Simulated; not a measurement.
# Yb2Ru2Sn2, a composed functional: a self-consistent calculation at fixed positions

Program: an electronic-structure code (development build), plane waves with its own PAW datasets. The cell is a known structure type with other elements put in, at an estimated volume. It was generated, and needn't be a real material.

## Input

Lengths are in Å, energies in eV and positions fractional. Keys for the starting density, mixing and convergence are left out.

```yaml
crystal:
  lattice:
    - [2.311875, 4.004283, 0.0]
    - [-2.311875, 4.004283, 0.0]
    - [0.0, 0.0, 7.435396]
  atoms:
    - { symbol: Yb, position: [0.0, 0.0, 0.25] }
    - { symbol: Yb, position: [0.0, 0.0, 0.75] }
    - { symbol: Ru, position: [0.3333, 0.3334, 0.0619] }
    - { symbol: Ru, position: [0.6666, 0.6667, 0.5619] }
    - { symbol: Sn, position: [0.3333, 0.3334, 0.4778] }
    - { symbol: Sn, position: [0.6666, 0.6667, 0.9778] }
kpoints:
  mp_grid: { grid: [5, 5, 3], shift: [0.0, 0.0, 0.5] }
magnetization:
  spin_polarized: false
scf:
  occupations: { method: gaussian, width: 0.0549 }
  lower_state_search: "off"
hamiltonian:
  pseudopotentials: { kind: paw }
  xc: { exchange: { pbe: 0.55, b88: 0.45 }, correlation: lda }
basis:
  ecutwfc: 420
```

## Result

- Free energy: -51836.1665 eV per cell, -8639.3611 eV per atom (its zero depends on the PAW datasets)
- Energy extrapolated to zero smearing: -51836.1605 eV per cell
- Valence electrons: 108
- k-points at the start of the run: 24
- Spin: not polarised

Electrons near each atom are the smooth valence density's integral over a sphere (radii in Å: Yb 1.40, Ru 1.40, Sn 1.40). The spheres may overlap, only waves up to 11 Å⁻¹ are summed, and the values aren't ionic charges.

| Atom | Electrons |
|---|---|
| Yb 1 | 22.10 |
| Yb 2 | 22.10 |
| Ru 3 | 15.11 |
| Ru 4 | 15.11 |
| Sn 5 | 12.42 |
| Sn 6 | 12.42 |

Long-wave Fourier components of the smooth valence density, as its integral over the cell times exp(-iG·r), in electrons:

| h k l | d, Å | Re | Im |
|---|---|---|---|
| 0 1 0 | 4.004 | 15.8 | 0.01 |
| 1 0 0 | 4.004 | 15.8 | -0.01 |
| 1 1 0 | 4.004 | 15.8 | 0.00 |
| 0 0 2 | 3.718 | -1.86 | -10.9 |
| 0 1 1 | 3.526 | -9.57 | -1.85 |
| 0 1 -1 | 3.526 | 9.56 | -1.85 |
| 1 0 1 | 3.526 | -9.56 | -1.85 |
| 1 0 -1 | 3.526 | 9.57 | -1.85 |
| 1 1 1 | 3.526 | 9.57 | 1.85 |
| 1 1 -1 | 3.526 | -9.57 | 1.85 |
| 0 1 2 | 2.724 | -44.5 | 4.15 |
| 0 1 -2 | 2.724 | -44.5 | -4.14 |
| 1 0 2 | 2.724 | -44.5 | 4.14 |
| 1 0 -2 | 2.724 | -44.5 | -4.15 |

This state isn't known to be the ground state.
